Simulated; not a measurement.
# Re2Au2O8, a composed functional: a self-consistent calculation at fixed positions

Program: an electronic-structure code (development build), plane waves with its own PAW datasets. The cell is a known structure type with other elements put in, then strained and with its atoms displaced. It was generated, and needn't be a real material.

## Input

Lengths are in Å, energies in eV and positions fractional. Keys for the starting density, mixing and convergence are left out.

```yaml
crystal:
  lattice:
    - [-0.057315, 5.213166, 0.008042]
    - [5.317189, -0.057315, 0.088394]
    - [2.532919, 2.569099, -5.622189]
  atoms:
    - { symbol: Re, position: [0.37815, 0.135007, 0.744756] }
    - { symbol: Re, position: [0.621455, 0.871679, 0.253083] }
    - { symbol: Au, position: [0.123768, 0.373948, 0.249861] }
    - { symbol: Au, position: [0.876984, 0.629052, 0.75146] }
    - { symbol: O, position: [0.436697, 0.271602, 0.913272] }
    - { symbol: O, position: [0.768543, 0.664709, 0.416133] }
    - { symbol: O, position: [0.149893, 0.815228, 0.91947] }
    - { symbol: O, position: [0.30733, 0.922353, 0.415811] }
    - { symbol: O, position: [0.578774, 0.726193, 0.075482] }
    - { symbol: O, position: [0.234009, 0.354413, 0.577203] }
    - { symbol: O, position: [0.835637, 0.195653, 0.08153] }
    - { symbol: O, position: [0.693199, 0.081023, 0.583787] }
kpoints:
  mp_grid: { grid: [4, 4, 3], shift: [0.5, 0.0, 0.5] }
magnetization:
  spin_polarized: false
scf:
  occupations: { method: fermi_dirac }
  lower_state_search: "off"
hamiltonian:
  pseudopotentials: { kind: paw }
  xc: { exchange: { slater: 0.33, pbe: 0.67 }, correlation: lyp }
basis:
  ecutwfc: 420
```

## Result

- Free energy: -51984.8942 eV per cell, -4332.0745 eV per atom (its zero depends on the PAW datasets)
- Energy extrapolated to zero smearing: -51984.8934 eV per cell
- Valence electrons: 116
- k-points at the start of the run: 24
- Spin: not polarised

Electrons near each atom are the smooth valence density's integral over a sphere (radii in Å: Re 1.40, Au 1.40, O 0.95). The spheres may overlap, only waves up to 11 Å⁻¹ are summed, and the values aren't ionic charges.

| Atom | Electrons |
|---|---|
| Re 1 | 16.14 |
| Re 2 | 16.13 |
| Au 3 | 17.54 |
| Au 4 | 17.56 |
| O 5 | 5.87 |
| O 6 | 5.84 |
| O 7 | 5.72 |
| O 8 | 5.83 |
| O 9 | 5.79 |
| O 10 | 5.79 |
| O 11 | 5.74 |
| O 12 | 5.82 |

Long-wave Fourier components of the smooth valence density, as its integral over the cell times exp(-iG·r), in electrons:

| h k l | d, Å | Re | Im |
|---|---|---|---|
| 0 0 1 | 5.668 | -0.36 | 0.09 |
| 0 1 0 | 4.875 | -0.52 | 0.01 |
| 0 1 1 | 4.750 | 0.16 | -0.01 |
| 1 0 0 | 4.742 | -0.39 | 0.66 |
| 1 0 1 | 4.729 | 0.05 | 0.82 |
| 1 -1 0 | 3.762 | 0.42 | -0.41 |
| 1 1 1 | 3.681 | -1.98 | -0.06 |
| 1 -1 1 | 3.166 | 42.5 | -0.31 |
| 0 1 -1 | 3.130 | -1.86 | 0.24 |
| 1 1 0 | 3.124 | -41.4 | 1.36 |
| 1 -1 -1 | 3.104 | -42.3 | -1.29 |
| 1 0 -1 | 3.065 | -0.61 | 1.00 |
| 1 0 2 | 3.054 | 0.66 | 0.44 |
| 1 1 2 | 3.051 | 42.1 | -0.89 |

This state isn't known to be the ground state.
